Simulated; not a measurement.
# SnSrCa2S4, a composed functional: a self-consistent calculation at fixed positions

Program: an electronic-structure code (development build), plane waves with its own PAW datasets. The cell is a known structure type with other elements put in, at an estimated volume, with no exact symmetry. It was generated, and needn't be a real material.

## Input

Lengths are in Å, energies in eV and positions fractional. Keys for the starting density, mixing and convergence are left out.

```yaml
crystal:
  lattice:
    - [-3.64043846, 3.56025533, 4.4307043]
    - [3.61577444, -3.58385611, 4.42981041]
    - [3.54201085, 3.48542851, -4.45055216]
  atoms:
    - { symbol: Sn, position: [0.037827, 0.04008, 0.031431] }
    - { symbol: Sr, position: [0.488876, 0.488818, 0.963101] }
    - { symbol: Ca, position: [0.25851, 0.713474, 0.50744] }
    - { symbol: Ca, position: [0.779796, 0.281756, 0.513907] }
    - { symbol: S, position: [0.052736, 0.988729, 0.403055] }
    - { symbol: S, position: [0.887189, 0.295784, 0.930912] }
    - { symbol: S, position: [0.647277, 0.677226, 0.592059] }
    - { symbol: S, position: [0.389466, 0.982956, 0.016123] }
kpoints:
  mp_grid: { grid: [2, 2, 2], shift: [0, 0, 0] }
magnetization:
  spin_polarized: false
scf:
  occupations: { method: fermi_dirac }
hamiltonian:
  pseudopotentials: { kind: paw }
  xc: { preset: r2scan0, exx: 0.28 }
basis:
  ecutwfc: 500
```

## Result

The hybrid ran on the mesh above. Its free energy and density were then corrected to a 4×3×4 mesh, by adding the change that an r2SCAN run showed between the two meshes.

- Free energy: -16868.8094 eV per cell, -2108.6012 eV per atom (its zero depends on the PAW datasets)
- Valence electrons: 68
- k-points at the start of the run: 8
- Spin: not polarised

Electrons near each atom are the smooth valence density's integral over a sphere (radii in Å: Sn 1.40, Sr 1.40, Ca 1.40, S 1.32). The spheres may overlap, only waves up to 11 Å⁻¹ are summed, and the values aren't ionic charges.

| Atom | Electrons |
|---|---|
| Sn 1 | 12.37 |
| Sr 2 | 7.88 |
| Ca 3 | 8.53 |
| Ca 4 | 8.48 |
| S 5 | 5.37 |
| S 6 | 5.53 |
| S 7 | 5.40 |
| S 8 | 5.43 |

Long-wave Fourier components of the smooth valence density, as its integral over the cell times exp(-iG·r), in electrons:

| h k l | d, Å | Re | Im |
|---|---|---|---|
| 1 0 -1 | 5.583 | 6.56 | 0.98 |
| 0 1 0 | 5.551 | 6.80 | -2.86 |
| 0 1 -1 | 5.529 | 8.74 | -1.84 |
| 1 0 0 | 5.499 | 6.43 | -0.96 |
| 1 -1 0 | 5.091 | 4.35 | 1.09 |
| 0 0 1 | 4.952 | 3.57 | 1.75 |
| 1 1 -1 | 4.430 | -3.69 | -3.28 |
| 1 -1 -1 | 3.578 | 17.7 | 1.25 |
| 1 -1 1 | 3.522 | 13.4 | -3.52 |
| 2 0 -1 | 3.342 | 25.8 | 6.97 |
| 0 2 -1 | 3.342 | 23.5 | 6.41 |
| 1 1 -2 | 3.315 | 24.7 | -13.2 |
| 1 1 0 | 3.289 | 25.0 | -13.5 |
| 2 -1 -1 | 3.034 | 2.40 | 6.55 |

This state isn't known to be the ground state.
